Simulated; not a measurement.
# Cr2Li2O4, a composed functional +U: a self-consistent calculation at fixed positions

Program: an electronic-structure code (development build), plane waves with its own PAW datasets. The cell is a known structure type with other elements put in, at an estimated volume. It was generated, and needn't be a real material.

## Input

Lengths are in Å, energies in eV and positions fractional. Keys for the starting density, mixing and convergence are left out.

```yaml
crystal:
  lattice:
    - [4.554135, -2.629335, 0.0]
    - [-1.518045, 0.876445, 4.792066]
    - [1.518045, 2.629335, 0.0]
  atoms:
    - { symbol: Cr, position: [0.0, 0.0, 0.0], spin: 3.0 }
    - { symbol: Cr, position: [0.5, 0.0, 0.5], spin: -3.0 }
    - { symbol: Li, position: [0.0, 0.5, 0.5], spin: 0.0 }
    - { symbol: Li, position: [0.5, 0.5, 0.0], spin: 0.0 }
    - { symbol: O, position: [0.25, 0.75, 0.0], spin: 0.0 }
    - { symbol: O, position: [0.75, 0.75, 0.5], spin: 0.0 }
    - { symbol: O, position: [0.25, 0.25, 0.5], spin: 0.0 }
    - { symbol: O, position: [0.75, 0.25, 0.0], spin: 0.0 }
kpoints:
  mp_grid: { grid: [4, 4, 6], shift: [0.0, 0.5, 0.0] }
magnetization:
  spin_polarized: true
scf:
  occupations: { method: fermi_dirac }
hamiltonian:
  pseudopotentials: { kind: paw }
  xc: { exchange: { b88: 0.56, rpbe: 0.44 }, correlation: pbesol }
  hubbard:
    projectors: all-electron-ortho-atomic
    sites: [{ species: Cr, l: d, u_eff: 5.16 }]
basis:
  ecutwfc: 420
```

## Result

- Free energy: -9467.2857 eV per cell, -1183.4107 eV per atom (its zero depends on the PAW datasets)
- Energy extrapolated to zero smearing: -9467.2857 eV per cell
- Valence electrons: 58
- k-points at the start of the run: 32
- Spin: collinear
- Total spin moment of the cell: about 0.0 μB

Electrons near each atom are the smooth valence density's integral over a sphere (radii in Å: Cr 1.40, Li 1.40, O 0.95). The spheres may overlap, only waves up to 11 Å⁻¹ are summed, and the values aren't ionic charges. The spin moments are the program's own, from other spheres that don't overlap.

| Atom | Electrons | Spin moment, μB |
|---|---|---|
| Cr 1 | 13.35 | 2.68 |
| Cr 2 | 13.35 | -2.68 |
| Li 3 | 3.31 | 0.01 |
| Li 4 | 3.31 | -0.01 |
| O 5 | 5.69 | 0.03 |
| O 6 | 5.69 | -0.03 |
| O 7 | 5.69 | -0.03 |
| O 8 | 5.69 | 0.03 |

Long-wave Fourier components of the smooth valence density, as its integral over the cell times exp(-iG·r), in electrons:

| h k l | d, Å | Re | Im |
|---|---|---|---|
| 0 1 0 | 4.792 | 18.3 | 0.00 |
| 1 0 1 | 2.586 | 13.2 | 0.00 |
| 1 0 -1 | 2.586 | 13.2 | 0.00 |
| 2 -1 0 | 2.586 | 13.2 | 0.00 |
| 1 -1 1 | 2.469 | 3.95 | 0.00 |
| 1 -1 -1 | 2.469 | 3.95 | 0.00 |
| 2 0 0 | 2.469 | 3.95 | 0.00 |
| 0 2 0 | 2.396 | 4.06 | 0.00 |
| 1 1 1 | 2.122 | 30.3 | 0.00 |
| 1 1 -1 | 2.122 | 30.3 | 0.00 |
| 2 -2 0 | 2.122 | 30.2 | 0.00 |
| 1 -2 1 | 1.940 | 9.87 | 0.00 |
| 1 -2 -1 | 1.940 | 9.87 | 0.00 |
| 2 1 0 | 1.940 | 9.89 | 0.00 |

This state isn't known to be the ground state.
